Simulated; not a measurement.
# Zn, r2SCAN: a self-consistent calculation at fixed positions

Program: an electronic-structure code (development build), plane waves with its own PAW datasets. The cell is a known structure type with other elements put in, at an estimated volume. It was generated, and needn't be a real material.

## Input

Lengths are in Å, energies in eV and positions fractional. Keys for the starting density, mixing and convergence are left out.

```yaml
crystal:
  lattice:
    - [-1.607982, 1.607982, 1.607982]
    - [1.607982, -1.607982, 1.607982]
    - [1.607982, 1.607982, -1.607982]
  atoms:
    - { symbol: Zn, position: [0.0, 0.0, 0.0] }
kpoints:
  mp_grid: { grid: [8, 8, 8], shift: [0.0, 0.0, 0.0] }
magnetization:
  spin_polarized: false
scf:
  occupations: { method: fermi_dirac }
  lower_state_search: "off"
hamiltonian:
  pseudopotentials: { kind: paw }
  xc: r2scan
basis:
  ecutwfc: 500
```

## Result

- Free energy: -3325.4940 eV per cell, -3325.4940 eV per atom (its zero depends on the PAW datasets)
- Energy extrapolated to zero smearing: -3325.4877 eV per cell
- Valence electrons: 12
- k-points at the start of the run: 29
- Spin: not polarised

Electrons near each atom are the smooth valence density's integral over a sphere (radii in Å: Zn 1.40). The spheres may overlap, only waves up to 11 Å⁻¹ are summed, and the values aren't ionic charges.

| Atom | Electrons |
|---|---|
| Zn 1 | 11.12 |

Long-wave Fourier components of the smooth valence density, as its integral over the cell times exp(-iG·r), in electrons:

| h k l | d, Å | Re | Im |
|---|---|---|---|
| 0 0 1 | 2.274 | 7.04 | 0.00 |
| 0 1 0 | 2.274 | 7.04 | 0.00 |
| 0 1 -1 | 2.274 | 7.04 | 0.00 |
| 1 0 0 | 2.274 | 7.04 | 0.00 |
| 1 0 -1 | 2.274 | 7.04 | 0.00 |
| 1 -1 0 | 2.274 | 7.04 | 0.00 |
| 1 1 -1 | 1.608 | 5.26 | 0.00 |
| 1 -1 1 | 1.608 | 5.26 | 0.00 |
| 1 -1 -1 | 1.608 | 5.26 | 0.00 |
| 0 1 1 | 1.313 | 4.16 | 0.00 |
| 0 1 -2 | 1.313 | 4.16 | 0.00 |
| 0 2 -1 | 1.313 | 4.16 | 0.00 |
| 1 0 1 | 1.313 | 4.16 | 0.00 |
| 1 0 -2 | 1.313 | 4.16 | 0.00 |

This state isn't known to be the ground state.
